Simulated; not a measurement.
# Mg2Ga2Sr, PBE: a self-consistent calculation at fixed positions

Program: an electronic-structure code (development build), plane waves with its own PAW datasets. The cell is a known structure type with other elements put in, at an estimated volume. It was generated, and needn't be a real material.

## Input

Lengths are in Å, energies in eV and positions fractional. Keys for the starting density, mixing and convergence are left out.

```yaml
crystal:
  lattice:
    - [4.383692, 0.0, 0.0]
    - [-2.191846, 3.796389, 0.0]
    - [0.0, 0.0, 7.303045]
  atoms:
    - { symbol: Mg, position: [0.3333, 0.6667, 0.6286] }
    - { symbol: Mg, position: [0.6667, 0.3333, 0.3714] }
    - { symbol: Ga, position: [0.3333, 0.6667, 0.2571] }
    - { symbol: Ga, position: [0.6667, 0.3333, 0.7429] }
    - { symbol: Sr, position: [0.0, 0.0, 0.0] }
kpoints:
  mp_grid: { grid: [5, 5, 3], shift: [0.0, 0.0, 0.0] }
magnetization:
  spin_polarized: false
scf:
  occupations: { method: fermi_dirac }
  lower_state_search: "off"
hamiltonian:
  pseudopotentials: { kind: paw }
  xc: pbe
basis:
  ecutwfc: 420
```

## Result

- Free energy: -14958.0493 eV per cell, -2991.6099 eV per atom (its zero depends on the PAW datasets)
- Energy extrapolated to zero smearing: -14957.9865 eV per cell
- Valence electrons: 56
- k-points at the start of the run: 24
- Spin: not polarised

Electrons near each atom are the smooth valence density's integral over a sphere (radii in Å: Mg 1.40, Ga 1.40, Sr 1.40). The spheres may overlap, only waves up to 11 Å⁻¹ are summed, and the values aren't ionic charges.

| Atom | Electrons |
|---|---|
| Mg 1 | 9.03 |
| Mg 2 | 9.03 |
| Ga 3 | 12.05 |
| Ga 4 | 12.05 |
| Sr 5 | 8.12 |

Long-wave Fourier components of the smooth valence density, as its integral over the cell times exp(-iG·r), in electrons:

| h k l | d, Å | Re | Im |
|---|---|---|---|
| 0 0 1 | 7.303 | -5.36 | 0.00 |
| 0 1 0 | 3.796 | -12.1 | 0.00 |
| 1 0 0 | 3.796 | -12.1 | 0.00 |
| 1 -1 0 | 3.796 | -12.1 | 0.00 |
| 0 0 2 | 3.651 | -15.0 | 0.00 |
| 0 1 1 | 3.368 | 18.1 | 0.00 |
| 0 1 -1 | 3.368 | 3.40 | 0.00 |
| 1 0 1 | 3.368 | 3.40 | 0.00 |
| 1 0 -1 | 3.368 | 18.1 | 0.00 |
| 1 -1 1 | 3.368 | 18.1 | 0.00 |
| 1 -1 -1 | 3.368 | 3.41 | 0.00 |
| 0 1 2 | 2.632 | 22.8 | 0.00 |
| 0 1 -2 | 2.632 | 2.35 | 0.00 |
| 1 0 2 | 2.632 | 2.35 | 0.00 |

This state isn't known to be the ground state.
